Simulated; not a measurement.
# ThAs, PBE with spin-orbit coupling: a self-consistent calculation at fixed positions

Program: an electronic-structure code (development build), plane waves with its own PAW datasets. The cell is a known structure type with other elements put in, then strained and with its atoms displaced. It was generated, and needn't be a real material.

## Input

Lengths are in Å, energies in eV and positions fractional. Keys for the starting density, mixing and convergence are left out.

```yaml
crystal:
  lattice:
    - [0.004099, 3.104792, 2.986669]
    - [3.09905, 0.033063, 2.957705]
    - [3.10449, 3.081268, 0.027623]
  atoms:
    - { symbol: Th, position: [0.939805, 0.981488, 0.025989] }
    - { symbol: As, position: [0.522686, 0.535939, 0.469013] }
kpoints:
  mp_grid: { grid: [5, 5, 5], shift: [0.5, 0.5, 0.0] }
magnetization:
  noncollinear: true
  spin_orbit: true
scf:
  occupations: { method: gaussian, width: 0.0316 }
hamiltonian:
  pseudopotentials: { kind: paw_fr }
  xc: pbe
basis:
  ecutwfc: 420
```

## Result

- Free energy: -18165.0619 eV per cell, -9082.5310 eV per atom (its zero depends on the PAW datasets)
- Energy extrapolated to zero smearing: -18165.0612 eV per cell
- Valence electrons: 27
- k-points at the start of the run: 63
- Spin: spinor wavefunctions, with every site's spin moment under 0.01 μB

Electrons near each atom are the smooth valence density's integral over a sphere (radii in Å: Th 1.40, As 1.40). The spheres may overlap, only waves up to 11 Å⁻¹ are summed, and the values aren't ionic charges.

| Atom | Electrons |
|---|---|
| Th 1 | 8.57 |
| As 2 | 14.39 |

Long-wave Fourier components of the smooth valence density, as its integral over the cell times exp(-iG·r), in electrons:

| h k l | d, Å | Re | Im |
|---|---|---|---|
| 1 1 1 | 3.539 | -6.20 | 3.64 |
| 1 0 0 | 3.533 | -6.34 | 3.52 |
| 0 0 1 | 3.495 | -5.97 | -3.00 |
| 0 1 0 | 3.487 | -5.87 | 3.10 |
| 0 1 1 | 3.100 | 14.4 | -0.51 |
| 1 0 1 | 3.076 | 14.2 | 1.39 |
| 1 1 0 | 2.958 | 12.5 | -1.89 |
| 1 1 2 | 2.187 | 9.44 | 0.43 |
| 1 -1 0 | 2.180 | 9.34 | 1.06 |
| 2 1 1 | 2.152 | 8.39 | -1.44 |
| 1 0 -1 | 2.140 | 8.41 | -1.80 |
| 1 2 1 | 2.139 | 8.30 | -2.36 |
| 0 1 -1 | 2.112 | 8.15 | -2.71 |
| 1 2 2 | 1.864 | -5.74 | 1.61 |

This state isn't known to be the ground state.
